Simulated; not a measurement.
# Cu2Li2As4, r2SCANh: a self-consistent calculation at fixed positions

Program: an electronic-structure code (development build), plane waves with its own PAW datasets. The cell is a known structure type with other elements put in, at an estimated volume. It was generated, and needn't be a real material.

## Input

Lengths are in Å, energies in eV and positions fractional. Keys for the starting density, mixing and convergence are left out.

```yaml
crystal:
  lattice:
    - [3.679779, 0.0, 0.0]
    - [0.0, 3.679779, 0.0]
    - [0.0, 0.0, 9.331622]
  atoms:
    - { symbol: Cu, position: [0.75, 0.25, 0.5] }
    - { symbol: Cu, position: [0.25, 0.75, 0.5] }
    - { symbol: Li, position: [0.25, 0.25, 0.23624] }
    - { symbol: Li, position: [0.75, 0.75, 0.76376] }
    - { symbol: As, position: [0.75, 0.25, 0.0] }
    - { symbol: As, position: [0.25, 0.75, 0.0] }
    - { symbol: As, position: [0.75, 0.75, 0.33484] }
    - { symbol: As, position: [0.25, 0.25, 0.66516] }
kpoints:
  mp_grid: { grid: [4, 4, 1], shift: [0, 0, 0] }
magnetization:
  spin_polarized: false
scf:
  occupations: { method: fermi_dirac, width: 0.0102 }
hamiltonian:
  pseudopotentials: { kind: paw }
  xc: r2scanh
basis:
  ecutwfc: 500
```

## Result

The hybrid ran on the mesh above. Its free energy and density were then corrected to a 5×5×2 mesh, by adding the change that an r2SCAN run showed between the two meshes.

- Free energy: -33128.6857 eV per cell, -4141.0857 eV per atom (its zero depends on the PAW datasets)
- Valence electrons: 104
- k-points at the start of the run: 6
- Spin: not polarised

Electrons near each atom are the smooth valence density's integral over a sphere (radii in Å: Cu 1.40, Li 1.40, As 1.40). The spheres may overlap, only waves up to 11 Å⁻¹ are summed, and the values aren't ionic charges.

| Atom | Electrons |
|---|---|
| Cu 1 | 18.98 |
| Cu 2 | 18.98 |
| Li 3 | 2.70 |
| Li 4 | 2.70 |
| As 5 | 14.03 |
| As 6 | 14.03 |
| As 7 | 14.18 |
| As 8 | 14.18 |

Long-wave Fourier components of the smooth valence density, as its integral over the cell times exp(-iG·r), in electrons:

| h k l | d, Å | Re | Im |
|---|---|---|---|
| 0 0 1 | 9.332 | -22.3 | 0.00 |
| 0 0 2 | 4.666 | 41.9 | 0.00 |
| 0 1 1 | 3.423 | 14.9 | 0.00 |
| 0 1 -1 | 3.423 | -14.9 | 0.00 |
| 1 0 1 | 3.423 | 14.9 | 0.00 |
| 1 0 -1 | 3.423 | -14.9 | 0.00 |
| 0 0 3 | 3.111 | 10.3 | 0.00 |
| 0 1 2 | 2.889 | -17.7 | 0.00 |
| 0 1 -2 | 2.889 | 17.7 | 0.00 |
| 1 0 2 | 2.889 | -17.7 | 0.00 |
| 1 0 -2 | 2.889 | 17.7 | 0.00 |
| 1 1 0 | 2.602 | 23.9 | 0.00 |
| 1 -1 0 | 2.602 | -23.9 | 0.00 |
| 1 1 1 | 2.506 | -0.28 | 0.00 |

This state isn't known to be the ground state.
